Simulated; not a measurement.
# Mg2Ti2O6, PBE: a self-consistent calculation at fixed positions

Program: an electronic-structure code (development build), plane waves with its own PAW datasets. The cell is strained, with displaced atoms. It was generated, and needn't be a real material.

## Input

Lengths are in Å, energies in eV and positions fractional. Keys for the starting density, mixing and convergence are left out.

```yaml
crystal:
  lattice:
    - [2.691235, 4.408321, -0.033339]
    - [-2.566339, 4.336211, -0.022657]
    - [-2.617763, 1.39173, 4.791884]
  atoms:
    - { symbol: Mg, position: [0.35045, 0.273112, 0.047953] }
    - { symbol: Mg, position: [0.610252, 0.734317, 0.936231] }
    - { symbol: Ti, position: [0.166517, 0.697626, 0.446603] }
    - { symbol: Ti, position: [0.882725, 0.288445, 0.551932] }
    - { symbol: O, position: [0.545307, 0.233794, 0.734868] }
    - { symbol: O, position: [0.246958, 0.826727, 0.727229] }
    - { symbol: O, position: [0.972996, 0.464398, 0.761343] }
    - { symbol: O, position: [0.422514, 0.814946, 0.243055] }
    - { symbol: O, position: [0.79294, 0.172403, 0.287147] }
    - { symbol: O, position: [0.057771, 0.528271, 0.265373] }
kpoints:
  mp_grid: { grid: [4, 5, 4], shift: [0.5, 0.5, 0.0] }
magnetization:
  spin_polarized: false
scf:
  occupations: { method: fermi_dirac }
  lower_state_search: "off"
hamiltonian:
  pseudopotentials: { kind: paw }
  xc: pbe
basis:
  ecutwfc: 420
```

## Result

- Free energy: -12265.2365 eV per cell, -1226.5236 eV per atom (its zero depends on the PAW datasets)
- Energy extrapolated to zero smearing: -12265.2365 eV per cell
- Valence electrons: 80
- k-points at the start of the run: 40
- Spin: not polarised

Electrons near each atom are the smooth valence density's integral over a sphere (radii in Å: Mg 1.40, Ti 1.40, O 0.95). The spheres may overlap, only waves up to 11 Å⁻¹ are summed, and the values aren't ionic charges.

| Atom | Electrons |
|---|---|
| Mg 1 | 9.65 |
| Mg 2 | 9.48 |
| Ti 3 | 11.99 |
| Ti 4 | 11.64 |
| O 5 | 5.72 |
| O 6 | 5.77 |
| O 7 | 5.72 |
| O 8 | 5.76 |
| O 9 | 5.73 |
| O 10 | 5.74 |

Long-wave Fourier components of the smooth valence density, as the integral over the cell of the density times exp(-iG·r), in electrons:

| h k l | d, Å | Re | Im |
|---|---|---|---|
| 0 0 1 | 4.796 | -4.53 | 0.82 |
| 1 0 0 | 4.336 | 1.99 | -5.31 |
| 0 1 1 | 4.247 | 5.24 | -0.32 |
| 1 1 0 | 4.197 | 1.62 | -2.76 |
| 1 0 -1 | 3.869 | -15.3 | 1.37 |
| 0 1 0 | 3.790 | -9.20 | -0.79 |
| 1 1 1 | 3.715 | -13.5 | -1.53 |
| 1 0 1 | 2.811 | -20.8 | -1.89 |
| 1 1 -1 | 2.794 | -22.3 | -0.09 |
| 0 1 2 | 2.793 | -16.1 | -2.49 |
| 1 -1 -1 | 2.628 | 15.0 | -2.22 |
| 2 1 0 | 2.579 | 13.6 | 0.85 |
| 1 2 1 | 2.519 | 12.5 | 2.78 |
| 1 0 -2 | 2.444 | 0.82 | -0.90 |

This state isn't known to be the ground state.
